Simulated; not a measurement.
# Pr3S6Rb3, PBEsol: a self-consistent calculation at fixed positions

Program: an electronic-structure code (development build), plane waves with its own PAW datasets. The cell is a slab in vacuum. It was generated, and needn't be a real material.

## Input

Lengths are in Å, energies in eV and positions fractional. Keys for the starting density, mixing and convergence are left out.

```yaml
crystal:
  lattice:
    - [8.091533, 0.0, 0.0]
    - [-0.059891, -4.237915, 0.0]
    - [0.0, 0.0, 23.032007]
  atoms:
    - { symbol: Pr, position: [0.597929, 0.02624, 0.117021] }
    - { symbol: Pr, position: [0.765583, 0.550438, 0.269824] }
    - { symbol: Pr, position: [0.919149, 0.153351, 0.414232] }
    - { symbol: S, position: [0.353396, 0.123384, 0.033874] }
    - { symbol: S, position: [0.481419, 0.610622, 0.194932] }
    - { symbol: S, position: [0.641112, 0.107285, 0.341484] }
    - { symbol: S, position: [0.767755, 0.604337, 0.044754] }
    - { symbol: S, position: [0.878302, 0.11727, 0.196646] }
    - { symbol: S, position: [0.038567, 0.598524, 0.354233] }
    - { symbol: Rb, position: [0.108493, 0.654516, 0.111299] }
    - { symbol: Rb, position: [0.263803, 0.095414, 0.268151] }
    - { symbol: Rb, position: [0.383887, 0.634893, 0.425014] }
kpoints:
  mp_grid: { grid: [3, 4, 1], shift: [0.5, 0.0, 0.0] }
magnetization:
  spin_polarized: false
scf:
  occupations: { method: fermi_dirac }
  lower_state_search: "off"
hamiltonian:
  pseudopotentials: { kind: paw }
  xc: pbesol
basis:
  ecutwfc: 420
```

## Result

- Free energy: -35497.0922 eV per cell, -2958.0910 eV per atom (its zero depends on the PAW datasets)
- Energy extrapolated to zero smearing: -35496.3500 eV per cell
- Valence electrons: 102
- k-points at the start of the run: 7
- Spin: not polarised

Electrons near each atom are the smooth valence density's integral over a sphere (radii in Å: Pr 1.40, S 1.32, Rb 1.40). The spheres may overlap, only waves up to 11 Å⁻¹ are summed, and the values aren't ionic charges.

| Atom | Electrons |
|---|---|
| Pr 1 | 10.32 |
| Pr 2 | 10.41 |
| Pr 3 | 10.49 |
| S 4 | 5.01 |
| S 5 | 5.31 |
| S 6 | 5.32 |
| S 7 | 5.05 |
| S 8 | 5.30 |
| S 9 | 5.40 |
| Rb 10 | 7.46 |
| Rb 11 | 7.47 |
| Rb 12 | 7.45 |

Long-wave Fourier components of the smooth valence density, as its integral over the cell times exp(-iG·r), in electrons:

| h k l | d, Å | Re | Im |
|---|---|---|---|
| 0 0 1 | 23.032 | 3.68 | -69.9 |
| 0 0 2 | 11.516 | -9.23 | 0.25 |
| 1 0 0 | 8.091 | -1.00 | 12.5 |
| 0 0 3 | 7.677 | 4.75 | -21.1 |
| 1 0 1 | 7.633 | 1.05 | 0.97 |
| 1 0 -1 | 7.633 | -20.9 | 0.89 |
| 1 0 2 | 6.620 | -0.03 | 3.75 |
| 1 0 -2 | 6.620 | -0.74 | -17.3 |
| 0 0 4 | 5.758 | -9.25 | -1.84 |
| 1 0 3 | 5.569 | 2.18 | -0.47 |
| 1 0 -3 | 5.569 | 5.55 | 3.48 |
| 1 0 4 | 4.691 | -1.31 | 0.46 |
| 1 0 -4 | 4.691 | -6.05 | -3.37 |
| 0 0 5 | 4.606 | 1.58 | -12.1 |

This state isn't known to be the ground state.
